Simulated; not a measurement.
# PtSnHf, PBE0 with spin-orbit coupling: a self-consistent calculation at fixed positions

Program: an electronic-structure code (development build), plane waves with its own PAW datasets. The cell matches entry 1522662 of the Crystallography Open Database, at 1.033 times its volume per atom.

## Input

Lengths are in Å, energies in eV and positions fractional. Keys for the starting density, mixing and convergence are left out.

```yaml
crystal:
  lattice:
    - [0.0, 3.189742, 3.189742]
    - [3.189742, 0.0, 3.189742]
    - [3.189742, 3.189742, 0.0]
  atoms:
    - { symbol: Pt, position: [0.5, 0.5, 0.5] }
    - { symbol: Sn, position: [0.0, 0.0, 0.0] }
    - { symbol: Hf, position: [0.25, 0.25, 0.25] }
kpoints:
  mp_grid: { grid: [3, 3, 3], shift: [0, 0, 0] }
magnetization:
  noncollinear: true
  spin_orbit: true
scf:
  occupations: { method: fermi_dirac }
hamiltonian:
  pseudopotentials: { kind: paw_fr }
  xc: pbe0
basis:
  ecutwfc: 420
```

## Result

The hybrid ran on the mesh above. Its free energy and density were then corrected to a 5×5×5 mesh, by adding the change that a PBE run showed between the two meshes.

- Free energy: -34281.5055 eV per cell, -11427.1685 eV per atom (its zero depends on the PAW datasets)
- Valence electrons: 58
- k-points at the start of the run: 4
- Spin: spinor wavefunctions, with every site's spin moment under 0.01 μB

Electrons near each atom are the smooth valence density's integral over a sphere (radii in Å: Pt 1.40, Sn 1.40, Hf 1.40). The spheres may overlap, only waves up to 11 Å⁻¹ are summed, and the values aren't ionic charges.

| Atom | Electrons |
|---|---|
| Pt 1 | 17.04 |
| Sn 2 | 12.48 |
| Hf 3 | 24.13 |

Long-wave Fourier components of the smooth valence density, as its integral over the cell times exp(-iG·r), in electrons:

| h k l | d, Å | Re | Im |
|---|---|---|---|
| 0 0 1 | 3.683 | -3.25 | -19.5 |
| 0 1 0 | 3.683 | -3.25 | -19.5 |
| 1 0 0 | 3.683 | -3.25 | -19.5 |
| 1 1 1 | 3.683 | -3.25 | 19.5 |
| 0 1 1 | 3.190 | 2.00 | 0.00 |
| 1 0 1 | 3.190 | 2.00 | 0.00 |
| 1 1 0 | 3.190 | 2.00 | 0.00 |
| 0 1 -1 | 2.256 | 27.6 | 0.00 |
| 1 0 -1 | 2.256 | 27.6 | 0.00 |
| 1 1 2 | 2.256 | 27.6 | 0.00 |
| 1 2 1 | 2.256 | 27.6 | 0.00 |
| 1 -1 0 | 2.256 | 27.6 | 0.00 |
| 2 1 1 | 2.256 | 27.6 | 0.00 |
| 0 1 2 | 1.923 | -0.95 | 11.5 |

This state isn't known to be the ground state.
